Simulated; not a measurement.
# LaEr2NiO5, r2SCAN: a self-consistent calculation at fixed positions

Program: an electronic-structure code (development build), plane waves with its own PAW datasets. The cell is a known structure type with other elements put in, then strained and with its atoms displaced. It was generated, and needn't be a real material.

## Input

Lengths are in Å, energies in eV and positions fractional. Keys for the starting density, mixing and convergence are left out.

```yaml
crystal:
  lattice:
    - [0.072717, 5.712934, -0.100503]
    - [3.725358, 0.047111, -0.028427]
    - [1.942206, 2.9789, -5.652596]
  atoms:
    - { symbol: La, position: [0.000676, 0.005196, 0.001616] }
    - { symbol: Er, position: [0.696695, 0.192238, 0.601856], spin: 3.0 }
    - { symbol: Er, position: [0.302154, 0.794544, 0.410197], spin: 3.0 }
    - { symbol: Ni, position: [0.503621, 0.497147, 0.988199], spin: 2.0 }
    - { symbol: O, position: [0.119327, 0.335848, 0.287532] }
    - { symbol: O, position: [0.58559, 0.360149, 0.290828] }
    - { symbol: O, position: [0.895677, 0.654459, 0.707705] }
    - { symbol: O, position: [0.411765, 0.636746, 0.705493] }
    - { symbol: O, position: [0.492428, 0.006105, 0.002451] }
kpoints:
  mp_grid: { grid: [4, 5, 3], shift: [0.5, 0.0, 0.0] }
magnetization:
  spin_polarized: true
scf:
  occupations: { method: cold, width: 0.1695 }
hamiltonian:
  pseudopotentials: { kind: paw }
  xc: r2scan
basis:
  ecutwfc: 500
```

## Result

- Free energy: -39165.4134 eV per cell, -4351.7126 eV per atom (its zero depends on the PAW datasets)
- Energy extrapolated to zero smearing: -39165.4093 eV per cell
- Valence electrons: 103
- k-points at the start of the run: 30
- Spin: collinear
- Total spin moment of the cell: about 7.3 μB

Electrons near each atom are the smooth valence density's integral over a sphere (radii in Å: La 1.40, Er 1.40, Ni 1.38, O 0.95). The spheres may overlap, only waves up to 11 Å⁻¹ are summed, and the values aren't ionic charges. The spin moments are the program's own, from other spheres that don't overlap.

| Atom | Electrons | Spin moment, μB |
|---|---|---|
| La 1 | 8.09 | -0.14 |
| Er 2 | 20.03 | 2.84 |
| Er 3 | 20.07 | 2.87 |
| Ni 4 | 18.26 | 1.53 |
| O 5 | 5.70 | 0.07 |
| O 6 | 5.70 | 0.06 |
| O 7 | 5.73 | 0.06 |
| O 8 | 5.73 | 0.06 |
| O 9 | 5.88 | 0.08 |

Long-wave Fourier components of the smooth valence density, as its integral over the cell times exp(-iG·r), in electrons:

| h k l | d, Å | Re | Im |
|---|---|---|---|
| 0 0 1 | 5.585 | -7.27 | 2.12 |
| 1 0 1 | 5.157 | -25.1 | -0.32 |
| 1 0 0 | 5.013 | -27.2 | -0.46 |
| 0 1 1 | 3.549 | -7.99 | -2.19 |
| 0 1 0 | 3.518 | -6.25 | -0.44 |
| 1 0 2 | 3.170 | 9.83 | -3.38 |
| 1 1 1 | 3.155 | -16.5 | 0.56 |
| 1 -1 0 | 3.084 | -13.6 | 0.18 |
| 1 0 -1 | 3.070 | 11.0 | 1.80 |
| 2 0 1 | 2.854 | 31.8 | 0.26 |
| 0 0 2 | 2.792 | 15.5 | 0.59 |
| 1 1 2 | 2.785 | 35.4 | 0.82 |
| 1 1 0 | 2.711 | 33.2 | 1.01 |
| 1 -1 1 | 2.708 | 33.5 | -2.07 |

This state isn't known to be the ground state. An open f shell has many self-consistent states, and a run often ends in a higher one.
